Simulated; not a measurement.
# F4Co4O4H4, PBE +U: a self-consistent calculation at fixed positions

Program: an electronic-structure code (development build), plane waves with its own PAW datasets. The cell is a known structure type with other elements put in, at an estimated volume. It was generated, and needn't be a real material.

## Input

Lengths are in Å, energies in eV and positions fractional. Keys for the starting density, mixing and convergence are left out.

```yaml
crystal:
  lattice:
    - [5.19219571, 0.0, 0.0]
    - [0.0, 6.24513091, 0.0]
    - [-1.93388472, 0.0, 4.57815242]
  atoms:
    - { symbol: F, position: [0.3721, 0.38357, 0.7381] }
    - { symbol: F, position: [0.1279, 0.88357, 0.2619] }
    - { symbol: F, position: [0.6279, 0.61643, 0.2619] }
    - { symbol: F, position: [0.8721, 0.11643, 0.7381] }
    - { symbol: Co, position: [0.25725, 0.1225, 0.99112] }
    - { symbol: Co, position: [0.24275, 0.6225, 0.00888] }
    - { symbol: Co, position: [0.74275, 0.8775, 0.00888] }
    - { symbol: Co, position: [0.75725, 0.3775, 0.99112] }
    - { symbol: O, position: [0.1611, 0.36452, 0.1783] }
    - { symbol: O, position: [0.3389, 0.86452, 0.8217] }
    - { symbol: O, position: [0.8389, 0.63548, 0.8217] }
    - { symbol: O, position: [0.6611, 0.13548, 0.1783] }
    - { symbol: H, position: [0.208722, 0.370302, 0.383113] }
    - { symbol: H, position: [0.291278, 0.870302, 0.616887] }
    - { symbol: H, position: [0.791278, 0.629698, 0.616887] }
    - { symbol: H, position: [0.708722, 0.129698, 0.383113] }
kpoints:
  mp_grid: { grid: [4, 3, 4], shift: [0.0, 0.0, 0.0] }
magnetization:
  spin_polarized: true
scf:
  occupations: { method: fermi_dirac }
hamiltonian:
  pseudopotentials: { kind: paw }
  xc: pbe
  hubbard:
    projectors: all-electron-ortho-atomic
    sites: [{ species: Co, l: d, u_eff: 5.28 }]
basis:
  ecutwfc: 420
```

## Result

- Free energy: -26064.1819 eV per cell, -1629.0114 eV per atom (its zero depends on the PAW datasets)
- Energy extrapolated to zero smearing: -26064.1819 eV per cell
- Valence electrons: 124
- k-points at the start of the run: 26 (the crystal's symmetry wasn't imposed)
- Spin: collinear
- Total spin moment of the cell: about 0.0 μB

Electrons near each atom are the smooth valence density's integral over a sphere (radii in Å: F 0.96, Co 1.39, O 0.95, H 0.66). The spheres may overlap, only waves up to 11 Å⁻¹ are summed, and the values aren't ionic charges. The spin moments are the program's own, from other spheres that don't overlap.

| Atom | Electrons | Spin moment, μB |
|---|---|---|
| F 1 | 6.75 | 0.03 |
| F 2 | 6.75 | -0.03 |
| F 3 | 6.75 | 0.03 |
| F 4 | 6.75 | -0.03 |
| Co 5 | 16.99 | -2.50 |
| Co 6 | 16.99 | 2.50 |
| Co 7 | 16.99 | -2.50 |
| Co 8 | 16.99 | 2.50 |
| O 9 | 6.01 | 0.02 |
| O 10 | 6.01 | -0.02 |
| O 11 | 6.01 | 0.02 |
| O 12 | 6.01 | -0.02 |
| H 13 | 1.11 | 0.00 |
| H 14 | 1.11 | 0.00 |
| H 15 | 1.11 | 0.00 |
| H 16 | 1.11 | 0.00 |

Long-wave Fourier components of the smooth valence density, as its integral over the cell times exp(-iG·r), in electrons:

| h k l | d, Å | Re | Im |
|---|---|---|---|
| 0 0 1 | 4.578 | 63.4 | 0.00 |
| 1 1 0 | 3.797 | 3.20 | 0.00 |
| 1 -1 0 | 3.797 | 3.19 | 0.00 |
| 0 1 1 | 3.692 | 3.22 | 0.00 |
| 0 1 -1 | 3.692 | -3.22 | 0.00 |
| 1 1 -1 | 3.502 | -5.88 | 0.00 |
| 1 -1 -1 | 3.502 | -5.88 | 0.00 |
| 0 2 0 | 3.123 | 1.44 | 0.00 |
| 1 2 0 | 2.615 | -16.2 | 0.00 |
| 1 -2 0 | 2.615 | 16.2 | 0.00 |
| 0 2 1 | 2.580 | 0.45 | 0.00 |
| 0 2 -1 | 2.580 | 0.45 | 0.00 |
| 2 0 -1 | 2.569 | -13.6 | 0.00 |
| 1 1 1 | 2.560 | -4.47 | 0.00 |

This state isn't known to be the ground state.
